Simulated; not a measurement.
# Pa, RPBE: a self-consistent calculation at fixed positions

Program: an electronic-structure code (development build), plane waves with its own PAW datasets. The cell is a known structure type with other elements put in, at an estimated volume. It was generated, and needn't be a real material.

## Input

Lengths are in Å, energies in eV and positions fractional. Keys for the starting density, mixing and convergence are left out.

```yaml
crystal:
  lattice:
    - [0.0, 2.353959, 2.353959]
    - [2.353959, 0.0, 2.353959]
    - [2.353959, 2.353959, 0.0]
  atoms:
    - { symbol: Pa, position: [0.0, 0.0, 0.0] }
kpoints:
  mp_grid: { grid: [7, 7, 7], shift: [0.0, 0.0, 0.0] }
magnetization:
  spin_polarized: false
scf:
  occupations: { method: fermi_dirac, width: 0.0738 }
  lower_state_search: "off"
hamiltonian:
  pseudopotentials: { kind: paw }
  xc: rpbe
basis:
  ecutwfc: 420
```

## Result

- Free energy: -13666.3070 eV per cell, -13666.3070 eV per atom (its zero depends on the PAW datasets)
- Energy extrapolated to zero smearing: -13666.2790 eV per cell
- Valence electrons: 13
- k-points at the start of the run: 20
- Spin: not polarised

Electrons near each atom are the smooth valence density's integral over a sphere (radii in Å: Pa 1.40). The spheres may overlap, only waves up to 11 Å⁻¹ are summed, and the values aren't ionic charges.

| Atom | Electrons |
|---|---|
| Pa 1 | 9.93 |

Long-wave Fourier components of the smooth valence density, as its integral over the cell times exp(-iG·r), in electrons:

| h k l | d, Å | Re | Im |
|---|---|---|---|
| 0 0 1 | 2.718 | 3.82 | 0.00 |
| 0 1 0 | 2.718 | 3.82 | 0.00 |
| 1 0 0 | 2.718 | 3.82 | 0.00 |
| 1 1 1 | 2.718 | 3.82 | 0.00 |
| 0 1 1 | 2.354 | 2.68 | 0.00 |
| 1 0 1 | 2.354 | 2.68 | 0.00 |
| 1 1 0 | 2.354 | 2.68 | 0.00 |
| 0 1 -1 | 1.665 | 0.71 | 0.00 |
| 1 0 -1 | 1.665 | 0.71 | 0.00 |
| 1 1 2 | 1.665 | 0.71 | 0.00 |
| 1 2 1 | 1.665 | 0.71 | 0.00 |
| 1 -1 0 | 1.665 | 0.71 | 0.00 |
| 2 1 1 | 1.665 | 0.71 | 0.00 |
| 0 1 2 | 1.419 | 0.05 | 0.00 |

This state isn't known to be the ground state.
